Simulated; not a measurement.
# Co4I8, PBE: a self-consistent calculation at fixed positions

Program: an electronic-structure code (development build), plane waves with its own PAW datasets. The cell is strained, with displaced atoms. It was generated, and needn't be a real material.

## Input

Lengths are in Å, energies in eV and positions fractional. Keys for the starting density, mixing and convergence are left out.

```yaml
crystal:
  lattice:
    - [3.761833, 6.821129, -0.034466]
    - [-3.917906, 6.911238, 0.100721]
    - [-0.113509, 0.032118, 6.758868]
  atoms:
    - { symbol: Co, position: [0.020886, 0.985332, 0.01609] }
    - { symbol: Co, position: [0.997589, 0.491421, 0.018827] }
    - { symbol: Co, position: [0.492539, 0.023637, 0.980876] }
    - { symbol: Co, position: [0.482802, 0.506545, 0.00073] }
    - { symbol: I, position: [0.166448, 0.170692, 0.253825] }
    - { symbol: I, position: [0.163202, 0.665348, 0.253581] }
    - { symbol: I, position: [0.672186, 0.153219, 0.238384] }
    - { symbol: I, position: [0.688276, 0.655729, 0.261599] }
    - { symbol: I, position: [0.340774, 0.33608, 0.753349] }
    - { symbol: I, position: [0.343471, 0.805823, 0.728316] }
    - { symbol: I, position: [0.834373, 0.332957, 0.741806] }
    - { symbol: I, position: [0.838075, 0.83801, 0.744854] }
kpoints:
  mp_grid: { grid: [3, 3, 3], shift: [0.0, 0.0, 0.0] }
magnetization:
  spin_polarized: false
scf:
  occupations: { method: fermi_dirac }
  lower_state_search: "off"
hamiltonian:
  pseudopotentials: { kind: paw }
  xc: pbe
basis:
  ecutwfc: 420
```

## Result

- Free energy: -80605.0307 eV per cell, -6717.0859 eV per atom (its zero depends on the PAW datasets)
- Energy extrapolated to zero smearing: -80604.7051 eV per cell
- Valence electrons: 204
- k-points at the start of the run: 14
- Spin: not polarised

Electrons near each atom are the smooth valence density's integral over a sphere (radii in Å: Co 1.39, I 1.40). The spheres may overlap, only waves up to 11 Å⁻¹ are summed, and the values aren't ionic charges.

| Atom | Electrons |
|---|---|
| Co 1 | 16.14 |
| Co 2 | 16.19 |
| Co 3 | 16.16 |
| Co 4 | 16.17 |
| I 5 | 15.04 |
| I 6 | 15.04 |
| I 7 | 15.03 |
| I 8 | 15.04 |
| I 9 | 15.06 |
| I 10 | 15.03 |
| I 11 | 15.01 |
| I 12 | 15.01 |

Long-wave Fourier components of the smooth valence density, as the integral over the cell of the density times exp(-iG·r), in electrons:

| h k l | d, Å | Re | Im |
|---|---|---|---|
| 1 1 0 | 6.865 | 0.82 | 3.97 |
| 0 1 0 | 6.765 | -2.62 | -0.20 |
| 0 0 1 | 6.756 | 59.4 | -1.67 |
| 1 0 0 | 6.635 | 1.61 | -2.28 |
| 0 1 1 | 4.865 | -0.41 | -4.03 |
| 1 1 1 | 4.837 | -1.00 | 7.60 |
| 1 0 -1 | 4.795 | -0.65 | 4.86 |
| 1 1 -1 | 4.793 | 0.73 | 1.58 |
| 0 1 -1 | 4.700 | 0.74 | -4.69 |
| 1 0 1 | 4.675 | 0.20 | -11.2 |
| 1 2 0 | 3.971 | -0.25 | 11.0 |
| 2 1 0 | 3.892 | -0.22 | -9.49 |
| 1 -1 0 | 3.837 | -0.07 | -1.48 |
| 1 2 1 | 3.462 | -1.23 | 0.12 |

This state isn't known to be the ground state. Spin polarisation was switched off, and a magnetic state may lie much lower.
